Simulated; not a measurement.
# CeS2Na, HSE06: a self-consistent calculation at fixed positions

Program: an electronic-structure code (development build), plane waves with its own PAW datasets. The cell is a known structure type with other elements put in, at an estimated volume. It was generated, and needn't be a real material.

## Input

Lengths are in Å, energies in eV and positions fractional. Keys for the starting density, mixing and convergence are left out.

```yaml
crystal:
  lattice:
    - [1.955857, 3.387643, 0.0]
    - [-1.955857, 3.387643, 0.0]
    - [0.0, -2.258428, 7.012363]
  atoms:
    - { symbol: Ce, position: [0.5, 0.5, 0.5] }
    - { symbol: S, position: [0.2334, 0.2334, 0.7002] }
    - { symbol: S, position: [0.7666, 0.7666, 0.2998] }
    - { symbol: Na, position: [0.0, 0.0, 0.0] }
kpoints:
  mp_grid: { grid: [3, 3, 2], shift: [0, 0, 0] }
magnetization:
  spin_polarized: false
scf:
  occupations: { method: gaussian, width: 0.1932 }
hamiltonian:
  pseudopotentials: { kind: paw }
  xc: hse06
basis:
  ecutwfc: 420
```

## Result

The hybrid ran on the mesh above. Its free energy and density were then corrected to a 5×5×3 mesh, by adding the change that a PBE run showed between the two meshes.

- Free energy: -9876.7135 eV per cell, -2469.1784 eV per atom (its zero depends on the PAW datasets)
- Valence electrons: 33
- k-points at the start of the run: 8
- Spin: not polarised

Electrons near each atom are the smooth valence density's integral over a sphere (radii in Å: Ce 1.40, S 1.32, Na 1.40). The spheres may overlap, only waves up to 11 Å⁻¹ are summed, and the values aren't ionic charges.

| Atom | Electrons |
|---|---|
| Ce 1 | 9.45 |
| S 2 | 5.52 |
| S 3 | 5.52 |
| Na 4 | 8.18 |

Long-wave Fourier components of the smooth valence density, as its integral over the cell times exp(-iG·r), in electrons:

| h k l | d, Å | Re | Im |
|---|---|---|---|
| 0 0 1 | 7.012 | -4.77 | 0.00 |
| 0 0 2 | 3.506 | 7.25 | 0.00 |
| 1 0 0 | 3.345 | 2.28 | 0.00 |
| 1 1 -1 | 3.345 | 2.28 | 0.00 |
| 0 1 0 | 3.345 | 2.28 | 0.00 |
| 1 0 -1 | 3.224 | 5.98 | 0.00 |
| 1 1 0 | 3.224 | 5.98 | 0.00 |
| 0 1 -1 | 3.224 | 5.98 | 0.00 |
| 1 0 1 | 2.848 | 15.1 | 0.00 |
| 0 1 1 | 2.848 | 15.1 | 0.00 |
| 1 1 -2 | 2.848 | 15.1 | 0.00 |
| 0 1 -2 | 2.639 | 4.84 | 0.00 |
| 1 0 -2 | 2.639 | 4.84 | 0.00 |
| 1 1 1 | 2.639 | 4.84 | 0.00 |

This state isn't known to be the ground state.
